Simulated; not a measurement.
# InSe2Ag, r2SCAN: a self-consistent calculation at fixed positions

Program: an electronic-structure code (development build), plane waves with its own PAW datasets. The cell is a known structure type with other elements put in, at an estimated volume. It was generated, and needn't be a real material.

## Input

Lengths are in Å, energies in eV and positions fractional. Keys for the starting density, mixing and convergence are left out.

```yaml
crystal:
  lattice:
    - [0.0, -2.023943, 3.322704]
    - [1.074021, -1.71547, -3.322704]
    - [7.046729, 0.0, 0.0]
  atoms:
    - { symbol: In, position: [0.0, 0.0, 0.0] }
    - { symbol: Se, position: [0.735, 0.47, 0.795] }
    - { symbol: Se, position: [0.265, 0.53, 0.205] }
    - { symbol: Ag, position: [0.5, 0.0, 0.5] }
kpoints:
  mp_grid: { grid: [5, 6, 3], shift: [0.0, 0.0, 0.0] }
magnetization:
  spin_polarized: false
scf:
  occupations: { method: tetrahedron }
  lower_state_search: "off"
hamiltonian:
  pseudopotentials: { kind: paw }
  xc: r2scan
basis:
  ecutwfc: 500
```

## Result

- Free energy: -24173.3637 eV per cell, -6043.3409 eV per atom (its zero depends on the PAW datasets)
- Valence electrons: 64
- k-points at the start of the run: 46
- Spin: not polarised

Electrons near each atom are the smooth valence density's integral over a sphere (radii in Å: In 1.40, Se 1.40, Ag 1.40). The spheres may overlap, only waves up to 11 Å⁻¹ are summed, and the values aren't ionic charges.

| Atom | Electrons |
|---|---|
| In 1 | 11.61 |
| Se 2 | 15.20 |
| Se 3 | 15.20 |
| Ag 4 | 17.83 |

Long-wave Fourier components of the smooth valence density, as the integral over the cell of the density times exp(-iG·r), in electrons:

| h k l | d, Å | Re | Im |
|---|---|---|---|
| 0 0 1 | 6.679 | 2.18 | 0.00 |
| 0 0 2 | 3.340 | 2.13 | 0.00 |
| 1 0 0 | 3.323 | -7.55 | 0.00 |
| 1 -1 0 | 3.323 | -7.55 | 0.00 |
| 0 1 1 | 3.323 | -7.56 | 0.00 |
| 0 1 0 | 3.194 | -1.22 | 0.00 |
| 1 0 1 | 3.194 | -1.22 | 0.00 |
| 1 -1 -1 | 3.194 | -1.22 | 0.00 |
| 0 1 2 | 2.796 | 38.4 | 0.00 |
| 1 0 -1 | 2.796 | 38.4 | 0.00 |
| 1 -1 1 | 2.796 | 38.4 | 0.00 |
| 0 1 -1 | 2.579 | -13.6 | 0.00 |
| 1 0 2 | 2.579 | -13.6 | 0.00 |
| 1 -1 -2 | 2.579 | -13.6 | 0.00 |

This state isn't known to be the ground state.
